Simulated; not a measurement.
# F6MnSn, PBE: a self-consistent calculation at fixed positions

Program: an electronic-structure code (development build), plane waves with its own PAW datasets. The cell is a crystal's, with a point defect. It was generated, and needn't be a real material.

## Input

Lengths are in Å, energies in eV and positions fractional. Keys for the starting density, mixing and convergence are left out.

```yaml
crystal:
  lattice:
    - [2.600862, 4.663928, 0.081407]
    - [-2.720022, 4.732724, 0.024034]
    - [0.089691, -3.079195, 4.554603]
  atoms:
    - { symbol: F, position: [0.993038, 0.005415, 0.980103] }
    - { symbol: Mn, position: [0.509416, 0.504578, 0.501986] }
    - { symbol: Sn, position: [0.404294, 0.830526, 0.262771] }
    - { symbol: F, position: [0.02121, 0.422251, 0.246394] }
    - { symbol: F, position: [0.791771, 0.038186, 0.241355] }
    - { symbol: F, position: [0.606172, 0.177034, 0.767322] }
    - { symbol: F, position: [0.961933, 0.58519, 0.748474] }
    - { symbol: F, position: [0.172739, 0.029487, 0.778403] }
kpoints:
  mp_grid: { grid: [4, 4, 4], shift: [0.5, 0.0, 0.0] }
magnetization:
  spin_polarized: false
scf:
  occupations: { method: cold, width: 0.0407 }
  lower_state_search: "off"
hamiltonian:
  pseudopotentials: { kind: paw }
  xc: pbe
basis:
  ecutwfc: 420
```

## Result

- Free energy: -14759.8641 eV per cell, -1844.9830 eV per atom (its zero depends on the PAW datasets)
- Energy extrapolated to zero smearing: -14759.8637 eV per cell
- Valence electrons: 71
- k-points at the start of the run: 32
- Spin: not polarised

Electrons near each atom are the smooth valence density's integral over a sphere (radii in Å: F 0.96, Mn 1.40, Sn 1.40). The spheres may overlap, only waves up to 11 Å⁻¹ are summed, and the values aren't ionic charges.

| Atom | Electrons |
|---|---|
| F 1 | 6.57 |
| Mn 2 | 13.75 |
| Sn 3 | 11.95 |
| F 4 | 6.54 |
| F 5 | 6.53 |
| F 6 | 6.55 |
| F 7 | 6.51 |
| F 8 | 6.49 |

Long-wave Fourier components of the smooth valence density, as its integral over the cell times exp(-iG·r), in electrons:

| h k l | d, Å | Re | Im |
|---|---|---|---|
| 0 0 1 | 4.588 | -4.83 | -3.31 |
| 0 1 0 | 4.421 | 2.96 | 1.11 |
| 1 1 -1 | 4.413 | 3.34 | 2.07 |
| 1 0 0 | 4.383 | -2.38 | 0.26 |
| 1 1 0 | 3.922 | 12.8 | -5.39 |
| 0 1 -1 | 3.885 | 11.1 | -1.19 |
| 1 0 -1 | 3.759 | 18.3 | -5.00 |
| 1 0 1 | 2.792 | 15.7 | 3.32 |
| 0 1 1 | 2.762 | 21.8 | -2.56 |
| 1 1 -2 | 2.745 | 16.3 | -0.02 |
| 1 2 -1 | 2.729 | 2.50 | 2.62 |
| 2 1 -1 | 2.668 | -0.89 | -4.01 |
| 1 -1 0 | 2.659 | -1.08 | 1.72 |
| 1 1 1 | 2.399 | -9.70 | 1.14 |

This state isn't known to be the ground state.
